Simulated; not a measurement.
# K2Se4SmNb, a composed functional: a self-consistent calculation at fixed positions

Program: an electronic-structure code (development build), plane waves with its own PAW datasets. The cell is a crystal's, with a point defect. It was generated, and needn't be a real material.

## Input

Lengths are in Å, energies in eV and positions fractional. Keys for the starting density, mixing and convergence are left out.

```yaml
crystal:
  lattice:
    - [3.603446, -0.020716, -0.010949]
    - [-1.819664, 3.145859, 0.017473]
    - [-0.053615, 0.06784, 17.732723]
  atoms:
    - { symbol: K, position: [0.021642, 0.053874, 0.997133] }
    - { symbol: K, position: [0.03145, 0.006551, 0.50069] }
    - { symbol: Se, position: [0.317226, 0.62355, 0.156257] }
    - { symbol: Se, position: [0.670389, 0.29007, 0.651437] }
    - { symbol: Se, position: [0.324298, 0.635833, 0.341589] }
    - { symbol: Se, position: [0.669809, 0.290115, 0.84921] }
    - { symbol: Sm, position: [0.079171, 0.027697, 0.249076] }
    - { symbol: Nb, position: [0.955274, 0.007459, 0.759316] }
kpoints:
  mp_grid: { grid: [6, 6, 1], shift: [0.0, 0.5, 0.5] }
magnetization:
  spin_polarized: false
scf:
  occupations: { method: fermi_dirac, width: 0.0945 }
  lower_state_search: "off"
hamiltonian:
  pseudopotentials: { kind: paw }
  xc: { exchange: rpw86, correlation: none }
basis:
  ecutwfc: 420
```

## Result

- Free energy: -37644.5629 eV per cell, -4705.5704 eV per atom (its zero depends on the PAW datasets)
- Energy extrapolated to zero smearing: -37644.4165 eV per cell
- Valence electrons: 111
- k-points at the start of the run: 18
- Spin: not polarised

Electrons near each atom are the smooth valence density's integral over a sphere (radii in Å: K 1.40, Se 1.40, Sm 1.40, Nb 1.40). The spheres may overlap, only waves up to 11 Å⁻¹ are summed, and the values aren't ionic charges.

| Atom | Electrons |
|---|---|
| K 1 | 7.86 |
| K 2 | 7.83 |
| Se 3 | 15.36 |
| Se 4 | 15.06 |
| Se 5 | 15.36 |
| Se 6 | 15.27 |
| Sm 7 | 14.15 |
| Nb 8 | 11.23 |

Long-wave Fourier components of the smooth valence density, as its integral over the cell times exp(-iG·r), in electrons:

| h k l | d, Å | Re | Im |
|---|---|---|---|
| 0 0 1 | 17.732 | 1.06 | -3.47 |
| 0 0 2 | 8.866 | -32.1 | 1.29 |
| 0 0 3 | 5.911 | -1.91 | 6.41 |
| 0 0 4 | 4.433 | -5.96 | -1.85 |
| 0 0 5 | 3.546 | 1.55 | -2.29 |
| 1 -1 0 | 3.140 | 0.99 | 5.35 |
| 0 1 0 | 3.135 | 5.07 | -9.20 |
| 1 0 0 | 3.109 | 4.48 | -4.86 |
| 1 -1 -1 | 3.096 | -24.2 | 10.4 |
| 0 1 1 | 3.091 | 29.7 | 4.73 |
| 1 -1 1 | 3.087 | 25.2 | -6.17 |
| 0 1 -1 | 3.083 | -30.2 | -8.38 |
| 1 0 -1 | 3.063 | 39.4 | 1.96 |
| 1 0 1 | 3.061 | -38.1 | -1.54 |

A later search on this cell and these settings reached a lower state, so the state above isn't the ground state.
